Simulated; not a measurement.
# Pt4Y2, a composed functional: a self-consistent calculation at fixed positions

Program: an electronic-structure code (development build), plane waves with its own PAW datasets. The cell matches entry 2310882 of the Crystallography Open Database, at 0.973 times its volume per atom.

## Input

Lengths are in Å, energies in eV and positions fractional. Keys for the starting density, mixing and convergence are left out.

```yaml
crystal:
  lattice:
    - [0.0, 3.76072319, 3.76072319]
    - [3.76072319, 0.0, 3.76072319]
    - [3.76072319, 3.76072319, 0.0]
  atoms:
    - { symbol: Pt, position: [0.625, 0.625, 0.625] }
    - { symbol: Pt, position: [0.125, 0.625, 0.625] }
    - { symbol: Pt, position: [0.625, 0.625, 0.125] }
    - { symbol: Pt, position: [0.625, 0.125, 0.625] }
    - { symbol: "Y", position: [0.0, 0.0, 0.0] }
    - { symbol: "Y", position: [0.25, 0.25, 0.25] }
kpoints:
  mp_grid: { grid: [4, 4, 4], shift: [0.0, 0.0, 0.0] }
magnetization:
  spin_polarized: false
scf:
  occupations: { method: fermi_dirac, width: 0.0138 }
  lower_state_search: "off"
hamiltonian:
  pseudopotentials: { kind: paw }
  xc:
    exchange: { pbe: { weight: 1.0, kappa: 1.1, mu: 0.1694 } }
    correlation: pbe
basis:
  ecutwfc: 420
```

## Result

- Free energy: -57438.4068 eV per cell, -9573.0678 eV per atom (its zero depends on the PAW datasets)
- Energy extrapolated to zero smearing: -57438.4056 eV per cell
- Valence electrons: 94
- k-points at the start of the run: 8
- Spin: not polarised

Electrons near each atom are the smooth valence density's integral over a sphere (radii in Å: Pt 1.40, Y 1.40). The spheres may overlap, only waves up to 11 Å⁻¹ are summed, and the values aren't ionic charges.

| Atom | Electrons |
|---|---|
| Pt 1 | 17.24 |
| Pt 2 | 17.24 |
| Pt 3 | 17.24 |
| Pt 4 | 17.24 |
| Y 5 | 8.96 |
| Y 6 | 8.96 |

Long-wave Fourier components of the smooth valence density, as its integral over the cell times exp(-iG·r), in electrons:

| h k l | d, Å | Re | Im |
|---|---|---|---|
| 0 0 1 | 4.343 | -12.4 | 12.4 |
| 0 1 0 | 4.343 | -12.4 | 12.4 |
| 1 0 0 | 4.343 | -12.4 | 12.4 |
| 1 1 1 | 4.343 | -12.4 | -12.4 |
| 1 2 1 | 2.659 | 8.88 | 0.00 |
| 2 1 1 | 2.659 | 8.88 | 0.00 |
| 0 1 -1 | 2.659 | 8.88 | 0.00 |
| 1 0 -1 | 2.659 | 8.88 | 0.00 |
| 1 1 2 | 2.659 | 8.88 | 0.00 |
| 1 -1 0 | 2.659 | 8.88 | 0.00 |
| 0 1 2 | 2.268 | 14.6 | 14.6 |
| 0 2 1 | 2.268 | 14.6 | 14.6 |
| 1 0 2 | 2.268 | 14.6 | 14.6 |
| 1 1 -1 | 2.268 | 14.6 | -14.6 |

This state isn't known to be the ground state.
